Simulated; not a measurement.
# CdSr2Se2O6, PBE: a self-consistent calculation at fixed positions

Program: an electronic-structure code (development build), plane waves with its own PAW datasets. The cell is a known structure type with other elements put in, then strained and with its atoms displaced. It was generated, and needn't be a real material.

## Input

Lengths are in Å, energies in eV and positions fractional. Keys for the starting density, mixing and convergence are left out.

```yaml
crystal:
  lattice:
    - [5.738881, 0.010939, -0.06653]
    - [-2.859967, 4.897084, 0.070684]
    - [-2.942137, 1.677979, 6.51254]
  atoms:
    - { symbol: Cd, position: [0.992696, 0.993195, 0.996867] }
    - { symbol: Sr, position: [0.798753, 0.210702, 0.400831] }
    - { symbol: Sr, position: [0.184857, 0.802555, 0.579072] }
    - { symbol: Se, position: [0.609381, 0.360935, 0.869946] }
    - { symbol: Se, position: [0.362868, 0.625895, 0.107814] }
    - { symbol: O, position: [0.745705, 0.257981, 0.76959] }
    - { symbol: O, position: [0.748107, 0.713923, 0.771152] }
    - { symbol: O, position: [0.282601, 0.250366, 0.78202] }
    - { symbol: O, position: [0.263485, 0.740671, 0.238286] }
    - { symbol: O, position: [0.712529, 0.753146, 0.221847] }
    - { symbol: O, position: [0.251238, 0.26747, 0.232688] }
kpoints:
  mp_grid: { grid: [4, 4, 3], shift: [0.0, 0.0, 0.5] }
magnetization:
  spin_polarized: false
scf:
  occupations: { method: fermi_dirac }
  lower_state_search: "off"
hamiltonian:
  pseudopotentials: { kind: paw }
  xc: pbe
basis:
  ecutwfc: 420
```

## Result

- Free energy: -29682.2827 eV per cell, -2698.3893 eV per atom (its zero depends on the PAW datasets)
- Energy extrapolated to zero smearing: -29682.1943 eV per cell
- Valence electrons: 108
- k-points at the start of the run: 26
- Spin: not polarised

Electrons near each atom are the smooth valence density's integral over a sphere (radii in Å: Cd 1.40, Sr 1.40, Se 1.40, O 0.95). The spheres may overlap, only waves up to 11 Å⁻¹ are summed, and the values aren't ionic charges.

| Atom | Electrons |
|---|---|
| Cd 1 | 18.75 |
| Sr 2 | 7.97 |
| Sr 3 | 7.98 |
| Se 4 | 17.58 |
| Se 5 | 16.69 |
| O 6 | 5.79 |
| O 7 | 5.77 |
| O 8 | 5.91 |
| O 9 | 5.72 |
| O 10 | 5.75 |
| O 11 | 5.71 |

Long-wave Fourier components of the smooth valence density, as its integral over the cell times exp(-iG·r), in electrons:

| h k l | d, Å | Re | Im |
|---|---|---|---|
| 0 0 1 | 6.465 | 30.2 | 0.82 |
| 1 -1 -1 | 4.822 | -0.08 | 0.37 |
| 1 0 0 | 4.792 | -0.35 | -0.66 |
| 0 1 0 | 4.735 | 0.54 | -0.21 |
| 1 0 -1 | 4.439 | 15.0 | 0.33 |
| 0 1 1 | 4.402 | 17.0 | -0.12 |
| 1 -1 0 | 4.355 | 15.1 | -0.91 |
| 1 -1 -2 | 3.511 | -16.2 | 1.56 |
| 1 0 1 | 3.446 | -16.4 | -1.75 |
| 0 1 -1 | 3.421 | -15.2 | 1.06 |
| 0 0 2 | 3.232 | -6.53 | 2.29 |
| 1 0 -2 | 3.074 | 39.7 | -1.30 |
| 0 1 2 | 3.065 | 42.0 | 4.31 |
| 1 -1 1 | 3.011 | 42.3 | 3.19 |

This state isn't known to be the ground state.
